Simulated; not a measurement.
# RbZn4As3, r2SCAN: a self-consistent calculation at fixed positions

Program: an electronic-structure code (development build), plane waves with its own PAW datasets. The cell is a crystal's, with a point defect. It was generated, and needn't be a real material.

## Input

Lengths are in Å, energies in eV and positions fractional. Keys for the starting density, mixing and convergence are left out.

```yaml
crystal:
  lattice:
    - [4.236343, 0.141016, 0.033036]
    - [0.141016, 4.216228, 0.018805]
    - [0.082008, 0.046681, 10.334331]
  atoms:
    - { symbol: Rb, position: [0.020162, 0.989889, 0.480573] }
    - { symbol: Zn, position: [0.005457, 0.514146, 0.170351] }
    - { symbol: Zn, position: [0.504294, 0.9871, 0.154526] }
    - { symbol: Zn, position: [0.984338, 0.516424, 0.843071] }
    - { symbol: As, position: [0.465529, 0.071037, 0.836524] }
    - { symbol: Zn, position: [0.525883, 0.509641, 0.292423] }
    - { symbol: As, position: [0.450718, 0.496795, 0.718215] }
    - { symbol: As, position: [0.990677, 0.951726, 0.006414] }
kpoints:
  mp_grid: { grid: [4, 4, 2], shift: [0.0, 0.0, 0.0] }
magnetization:
  spin_polarized: false
scf:
  occupations: { method: fermi_dirac }
  lower_state_search: "off"
hamiltonian:
  pseudopotentials: { kind: paw }
  xc: r2scan
basis:
  ecutwfc: 500
```

## Result

- Free energy: -31172.8925 eV per cell, -3896.6116 eV per atom (its zero depends on the PAW datasets)
- Energy extrapolated to zero smearing: -31172.8366 eV per cell
- Valence electrons: 102
- k-points at the start of the run: 20
- Spin: not polarised

Electrons near each atom are the smooth valence density's integral over a sphere (radii in Å: Rb 1.40, Zn 1.40, As 1.40). The spheres may overlap, only waves up to 11 Å⁻¹ are summed, and the values aren't ionic charges.

| Atom | Electrons |
|---|---|
| Rb 1 | 7.46 |
| Zn 2 | 11.25 |
| Zn 3 | 11.25 |
| Zn 4 | 11.34 |
| As 5 | 14.24 |
| Zn 6 | 11.31 |
| As 7 | 14.38 |
| As 8 | 14.14 |

Long-wave Fourier components of the smooth valence density, as its integral over the cell times exp(-iG·r), in electrons:

| h k l | d, Å | Re | Im |
|---|---|---|---|
| 0 0 1 | 10.333 | 26.2 | 3.58 |
| 0 0 2 | 5.167 | -21.2 | 3.31 |
| 1 0 0 | 4.229 | -5.46 | -3.80 |
| 0 1 0 | 4.209 | -3.55 | 1.85 |
| 1 0 1 | 3.935 | 15.8 | -4.29 |
| 0 1 1 | 3.909 | 17.4 | 0.01 |
| 1 0 -1 | 3.893 | 3.31 | 6.04 |
| 0 1 -1 | 3.887 | 5.74 | 3.64 |
| 0 0 3 | 3.444 | -18.4 | -4.75 |
| 1 0 2 | 3.297 | 31.2 | 2.14 |
| 0 1 2 | 3.276 | 36.8 | 3.87 |
| 0 1 -2 | 3.250 | 28.0 | 4.66 |
| 1 0 -2 | 3.248 | 32.1 | 3.09 |
| 1 1 0 | 3.088 | -3.61 | 7.77 |

This state isn't known to be the ground state.
